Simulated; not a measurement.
# Sb2O4HoS, PBE: a self-consistent calculation at fixed positions

Program: an electronic-structure code (development build), plane waves with its own PAW datasets. The cell is a known structure type with other elements put in, at an estimated volume. It was generated, and needn't be a real material.

## Input

Lengths are in Å, energies in eV and positions fractional. Keys for the starting density, mixing and convergence are left out.

```yaml
crystal:
  lattice:
    - [3.664086, 0.0, 0.0]
    - [0.0, 3.664086, 0.0]
    - [0.0, 0.0, 8.665856]
  atoms:
    - { symbol: Sb, position: [0.5, 0.5, 0.7284] }
    - { symbol: Sb, position: [0.5, 0.5, 0.2716] }
    - { symbol: O, position: [0.5, 0.0, 0.847] }
    - { symbol: O, position: [0.0, 0.5, 0.847] }
    - { symbol: O, position: [0.5, 0.0, 0.153] }
    - { symbol: O, position: [0.0, 0.5, 0.153] }
    - { symbol: Ho, position: [0.0, 0.0, 0.0] }
    - { symbol: S, position: [0.0, 0.0, 0.5] }
kpoints:
  mp_grid: { grid: [5, 5, 2], shift: [0.5, 0.5, 0.0] }
magnetization:
  spin_polarized: false
scf:
  occupations: { method: fermi_dirac, width: 0.0917 }
  lower_state_search: "off"
hamiltonian:
  pseudopotentials: { kind: paw }
  xc: pbe
basis:
  ecutwfc: 420
```

## Result

- Free energy: -27459.9947 eV per cell, -3432.4993 eV per atom (its zero depends on the PAW datasets)
- Energy extrapolated to zero smearing: -27459.7262 eV per cell
- Valence electrons: 81
- k-points at the start of the run: 12
- Spin: not polarised

Electrons near each atom are the smooth valence density's integral over a sphere (radii in Å: Sb 1.40, O 0.95, Ho 1.40, S 1.32). The spheres may overlap, only waves up to 11 Å⁻¹ are summed, and the values aren't ionic charges.

| Atom | Electrons |
|---|---|
| Sb 1 | 13.16 |
| Sb 2 | 13.16 |
| O 3 | 5.79 |
| O 4 | 5.79 |
| O 5 | 5.79 |
| O 6 | 5.79 |
| Ho 7 | 19.30 |
| S 8 | 5.07 |

Long-wave Fourier components of the smooth valence density, as its integral over the cell times exp(-iG·r), in electrons:

| h k l | d, Å | Re | Im |
|---|---|---|---|
| 0 0 1 | 8.666 | 23.6 | 0.00 |
| 0 0 2 | 4.333 | -7.95 | 0.00 |
| 0 1 0 | 3.664 | -1.31 | 0.00 |
| 1 0 0 | 3.664 | -1.31 | 0.00 |
| 0 1 1 | 3.375 | 14.2 | 0.00 |
| 0 1 -1 | 3.375 | 14.2 | 0.00 |
| 1 0 1 | 3.375 | 14.2 | 0.00 |
| 1 0 -1 | 3.375 | 14.2 | 0.00 |
| 0 0 3 | 2.889 | 0.66 | 0.00 |
| 0 1 2 | 2.798 | 31.1 | 0.00 |
| 0 1 -2 | 2.798 | 31.1 | 0.00 |
| 1 0 2 | 2.798 | 31.1 | 0.00 |
| 1 0 -2 | 2.798 | 31.1 | 0.00 |
| 1 1 0 | 2.591 | 13.3 | 0.00 |

This state isn't known to be the ground state.
